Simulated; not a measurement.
# Tl6As2Hg2, PBE: a self-consistent calculation at fixed positions

Program: an electronic-structure code (development build), plane waves with its own PAW datasets. The cell is disordered. It was generated, and needn't be a real material.

## Input

Lengths are in Å, energies in eV and positions fractional. Keys for the starting density, mixing and convergence are left out.

```yaml
crystal:
  lattice:
    - [6.603022, 0.100842, 0.350176]
    - [1.073784, 6.556463, -0.317546]
    - [0.261691, 0.522937, 5.730998]
  atoms:
    - { symbol: Tl, position: [0.361722, 0.976885, 0.965275] }
    - { symbol: Tl, position: [0.807869, 0.712913, 0.800673] }
    - { symbol: Tl, position: [0.128095, 0.926222, 0.515562] }
    - { symbol: Tl, position: [0.800104, 0.312196, 0.524984] }
    - { symbol: Tl, position: [0.582223, 0.962922, 0.415908] }
    - { symbol: Tl, position: [0.516493, 0.557818, 0.186437] }
    - { symbol: As, position: [0.205207, 0.302865, 0.282175] }
    - { symbol: As, position: [0.931888, 0.657662, 0.268812] }
    - { symbol: Hg, position: [0.811796, 0.139663, 0.009523] }
    - { symbol: Hg, position: [0.255897, 0.546187, 0.796533] }
kpoints:
  mp_grid: { grid: [3, 3, 3], shift: [0.0, 0.0, 0.5] }
magnetization:
  spin_polarized: false
scf:
  occupations: { method: gaussian, width: 0.013 }
  lower_state_search: "off"
hamiltonian:
  pseudopotentials: { kind: paw }
  xc: pbe
basis:
  ecutwfc: 420
```

## Result

- Free energy: -106001.0610 eV per cell, -10600.1061 eV per atom (its zero depends on the PAW datasets)
- Energy extrapolated to zero smearing: -106001.0610 eV per cell
- Valence electrons: 148
- k-points at the start of the run: 14
- Spin: not polarised

Electrons near each atom are the smooth valence density's integral over a sphere (radii in Å: Tl 1.40, As 1.40, Hg 1.40). The spheres may overlap, only waves up to 11 Å⁻¹ are summed, and the values aren't ionic charges.

| Atom | Electrons |
|---|---|
| Tl 1 | 11.31 |
| Tl 2 | 11.35 |
| Tl 3 | 11.37 |
| Tl 4 | 11.36 |
| Tl 5 | 11.37 |
| Tl 6 | 11.34 |
| As 7 | 13.91 |
| As 8 | 13.95 |
| Hg 9 | 18.57 |
| Hg 10 | 18.57 |

Long-wave Fourier components of the smooth valence density, as its integral over the cell times exp(-iG·r), in electrons:

| h k l | d, Å | Re | Im |
|---|---|---|---|
| 0 1 0 | 6.547 | -3.00 | 3.51 |
| 1 0 0 | 6.485 | 9.41 | 2.32 |
| 0 0 1 | 5.729 | 5.63 | -10.5 |
| 1 1 0 | 5.056 | -1.10 | 9.36 |
| 1 0 1 | 4.505 | -1.74 | 2.34 |
| 0 1 1 | 4.383 | -10.5 | -2.59 |
| 1 -1 0 | 4.260 | -6.76 | 11.8 |
| 0 1 -1 | 4.243 | 9.53 | -0.85 |
| 1 0 -1 | 4.109 | -11.8 | 1.72 |
| 1 1 1 | 3.989 | 0.13 | 20.4 |
| 1 1 -1 | 3.620 | 14.2 | -8.82 |
| 1 -1 1 | 3.485 | -5.41 | 3.67 |
| 1 -1 -1 | 3.356 | 6.40 | 23.8 |
| 0 2 0 | 3.273 | 8.10 | -15.2 |

This state isn't known to be the ground state.
